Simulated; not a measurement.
# Mn2V2As2, PBE: a self-consistent calculation at fixed positions

Program: an electronic-structure code (development build), plane waves with its own PAW datasets. The cell is strained, with displaced atoms. It was generated, and needn't be a real material.

## Input

Lengths are in Å, energies in eV and positions fractional. Keys for the starting density, mixing and convergence are left out.

```yaml
crystal:
  lattice:
    - [3.751111, -0.018302, -0.014378]
    - [-0.018302, 3.703855, -0.027816]
    - [-0.025044, -0.04845, 6.590141]
  atoms:
    - { symbol: Mn, position: [0.988636, 0.407673, 0.353551] }
    - { symbol: Mn, position: [0.516725, 0.952298, 0.695595] }
    - { symbol: V, position: [0.981224, 0.015494, 0.00294] }
    - { symbol: V, position: [0.470791, 0.414675, 0.009916] }
    - { symbol: As, position: [0.932164, 0.541624, 0.764963] }
    - { symbol: As, position: [0.408359, 0.947657, 0.282318] }
kpoints:
  mp_grid: { grid: [5, 5, 3], shift: [0.0, 0.5, 0.5] }
magnetization:
  spin_polarized: false
scf:
  occupations: { method: fermi_dirac }
  lower_state_search: "off"
hamiltonian:
  pseudopotentials: { kind: paw }
  xc: pbe
basis:
  ecutwfc: 420
```

## Result

- Free energy: -23333.5890 eV per cell, -3888.9315 eV per atom (its zero depends on the PAW datasets)
- Energy extrapolated to zero smearing: -23333.4439 eV per cell
- Valence electrons: 86
- k-points at the start of the run: 38
- Spin: not polarised

Electrons near each atom are the smooth valence density's integral over a sphere (radii in Å: Mn 1.40, V 1.40, As 1.40). The spheres may overlap, only waves up to 11 Å⁻¹ are summed, and the values aren't ionic charges.

| Atom | Electrons |
|---|---|
| Mn 1 | 14.36 |
| Mn 2 | 14.54 |
| V 3 | 12.70 |
| V 4 | 12.60 |
| As 5 | 14.60 |
| As 6 | 14.36 |

Long-wave Fourier components of the smooth valence density, as its integral over the cell times exp(-iG·r), in electrons:

| h k l | d, Å | Re | Im |
|---|---|---|---|
| 0 0 1 | 6.589 | 9.00 | 1.30 |
| 1 0 0 | 3.751 | 0.96 | -0.06 |
| 0 1 0 | 3.703 | 2.51 | -2.24 |
| 0 0 2 | 3.295 | -14.0 | 8.48 |
| 1 0 -1 | 3.271 | 10.5 | 0.46 |
| 0 1 -1 | 3.249 | 7.87 | -0.83 |
| 1 0 1 | 3.249 | -10.8 | -0.17 |
| 0 1 1 | 3.208 | -7.20 | -5.79 |
| 1 -1 0 | 2.648 | -18.6 | -0.60 |
| 1 1 0 | 2.622 | -18.4 | -11.2 |
| 1 0 -2 | 2.485 | 2.55 | -14.2 |
| 0 1 -2 | 2.480 | -7.48 | 0.58 |
| 1 0 2 | 2.466 | 4.69 | 12.9 |
| 1 -1 1 | 2.462 | 25.5 | -5.41 |

This state isn't known to be the ground state.
